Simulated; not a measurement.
# In5IrYbTe4Pb4, a composed functional: a self-consistent calculation at fixed positions

Program: an electronic-structure code (development build), plane waves with its own PAW datasets. The cell is a stack of two films. It was generated, and needn't be a real material.

## Input

Lengths are in Å, energies in eV and positions fractional. Keys for the starting density, mixing and convergence are left out.

```yaml
crystal:
  lattice:
    - [4.415421, 0.031427, 0.067906]
    - [0.031427, 4.377592, -0.039016]
    - [0.304103, -0.174724, 19.836512]
  atoms:
    - { symbol: In, position: [0.632314, 0.197413, 0.056392] }
    - { symbol: Ir, position: [0.138931, 0.695821, 0.255781] }
    - { symbol: In, position: [0.647012, 0.686128, 0.173195] }
    - { symbol: In, position: [0.135058, 0.191495, 0.178463] }
    - { symbol: In, position: [0.633528, 0.679477, 0.328346] }
    - { symbol: In, position: [0.139438, 0.184663, 0.335351] }
    - { symbol: Yb, position: [0.144066, 0.678611, 0.053914] }
    - { symbol: Te, position: [0.416661, 0.147094, 0.474134] }
    - { symbol: Te, position: [0.919201, 0.628559, 0.61915] }
    - { symbol: Te, position: [0.407094, 0.118265, 0.761811] }
    - { symbol: Te, position: [0.922783, 0.632863, 0.913032] }
    - { symbol: Pb, position: [0.901174, 0.658296, 0.478302] }
    - { symbol: Pb, position: [0.41801, 0.118951, 0.618909] }
    - { symbol: Pb, position: [0.922196, 0.620948, 0.771753] }
    - { symbol: Pb, position: [0.419225, 0.138654, 0.910648] }
kpoints:
  mp_grid: { grid: [4, 4, 1], shift: [0.0, 0.0, 0.0] }
magnetization:
  spin_polarized: false
scf:
  occupations: { method: fermi_dirac }
  lower_state_search: "off"
hamiltonian:
  pseudopotentials: { kind: paw }
  xc: { exchange: b88, correlation: none }
basis:
  ecutwfc: 420
```

## Result

- Free energy: -128235.4568 eV per cell, -8549.0305 eV per atom (its zero depends on the PAW datasets)
- Energy extrapolated to zero smearing: -128235.3533 eV per cell
- Valence electrons: 226
- k-points at the start of the run: 10
- Spin: not polarised

Electrons near each atom are the smooth valence density's integral over a sphere (radii in Å: In 1.40, Ir 1.40, Yb 1.40, Te 1.40, Pb 1.40). The spheres may overlap, only waves up to 11 Å⁻¹ are summed, and the values aren't ionic charges.

| Atom | Electrons |
|---|---|
| In 1 | 11.61 |
| Ir 2 | 16.20 |
| In 3 | 11.63 |
| In 4 | 11.65 |
| In 5 | 11.61 |
| In 6 | 11.58 |
| Yb 7 | 22.13 |
| Te 8 | 14.24 |
| Te 9 | 14.28 |
| Te 10 | 14.28 |
| Te 11 | 14.29 |
| Pb 12 | 12.08 |
| Pb 13 | 12.10 |
| Pb 14 | 12.08 |
| Pb 15 | 12.07 |

Long-wave Fourier components of the smooth valence density, as its integral over the cell times exp(-iG·r), in electrons:

| h k l | d, Å | Re | Im |
|---|---|---|---|
| 0 0 1 | 19.827 | 10.0 | -13.8 |
| 0 0 2 | 9.914 | -2.04 | -8.72 |
| 0 0 3 | 6.609 | 1.56 | 1.36 |
| 0 0 4 | 4.957 | 7.50 | -11.2 |
| 1 0 0 | 4.413 | 14.5 | -18.5 |
| 0 1 0 | 4.377 | -9.50 | 21.2 |
| 1 0 1 | 4.337 | -3.64 | -15.0 |
| 0 1 -1 | 4.290 | -21.7 | 2.94 |
| 1 0 -1 | 4.280 | 19.4 | 2.78 |
| 0 1 1 | 4.258 | 5.84 | 15.7 |
| 1 0 2 | 4.079 | -5.76 | 2.16 |
| 0 1 -2 | 4.031 | -6.49 | -7.14 |
| 1 0 -2 | 3.986 | -0.53 | 8.68 |
| 0 1 2 | 3.977 | 5.18 | -0.96 |

This state isn't known to be the ground state.
